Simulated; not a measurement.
# Se2VAgMo, r2SCAN: a self-consistent calculation at fixed positions

Program: an electronic-structure code (development build), plane waves with its own PAW datasets. The cell is a crystal's, with a point defect. It was generated, and needn't be a real material.

## Input

Lengths are in Å, energies in eV and positions fractional. Keys for the starting density, mixing and convergence are left out.

```yaml
crystal:
  lattice:
    - [3.939492, 0.014915, -0.003853]
    - [-1.956829, 3.418161, 0.005082]
    - [-1.972824, 1.141399, 7.599604]
  atoms:
    - { symbol: Se, position: [0.060699, 0.880777, 0.385625] }
    - { symbol: V, position: [0.714855, 0.206766, 0.20031] }
    - { symbol: Ag, position: [0.291491, 0.763152, 0.811144] }
    - { symbol: Se, position: [0.936512, 0.946447, 0.981414] }
    - { symbol: Mo, position: [0.80529, 0.099778, 0.617947] }
kpoints:
  mp_grid: { grid: [5, 5, 3], shift: [0.0, 0.0, 0.5] }
magnetization:
  spin_polarized: false
scf:
  occupations: { method: fermi_dirac, width: 0.045 }
  lower_state_search: "off"
hamiltonian:
  pseudopotentials: { kind: paw }
  xc: r2scan
basis:
  ecutwfc: 500
```

## Result

- Free energy: -26441.7995 eV per cell, -5288.3599 eV per atom (its zero depends on the PAW datasets)
- Energy extrapolated to zero smearing: -26441.7789 eV per cell
- Valence electrons: 78
- k-points at the start of the run: 38
- Spin: not polarised

Electrons near each atom are the smooth valence density's integral over a sphere (radii in Å: Se 1.40, V 1.40, Ag 1.40, Mo 1.40). The spheres may overlap, only waves up to 11 Å⁻¹ are summed, and the values aren't ionic charges.

| Atom | Electrons |
|---|---|
| Se 1 | 15.12 |
| V 2 | 11.86 |
| Ag 3 | 18.37 |
| Se 4 | 15.21 |
| Mo 5 | 12.36 |

Long-wave Fourier components of the smooth valence density, as its integral over the cell times exp(-iG·r), in electrons:

| h k l | d, Å | Re | Im |
|---|---|---|---|
| 0 0 1 | 7.597 | 4.57 | 5.49 |
| 0 0 2 | 3.798 | -3.81 | 10.2 |
| 1 0 0 | 3.388 | 19.0 | 3.85 |
| 0 1 0 | 3.387 | 30.1 | 11.7 |
| 1 -1 -1 | 3.368 | 16.1 | 11.1 |
| 0 1 1 | 3.282 | -11.8 | 2.93 |
| 1 0 -1 | 3.282 | -13.0 | 4.97 |
| 1 -1 0 | 3.259 | -7.79 | 1.22 |
| 1 0 1 | 2.935 | 9.62 | -5.15 |
| 0 1 -1 | 2.933 | 12.3 | 4.57 |
| 1 -1 -2 | 2.925 | 10.9 | -7.25 |
| 0 1 2 | 2.741 | -15.7 | 4.99 |
| 1 0 -2 | 2.740 | -7.44 | -2.09 |
| 1 -1 1 | 2.724 | -10.5 | -2.78 |

This state isn't known to be the ground state.
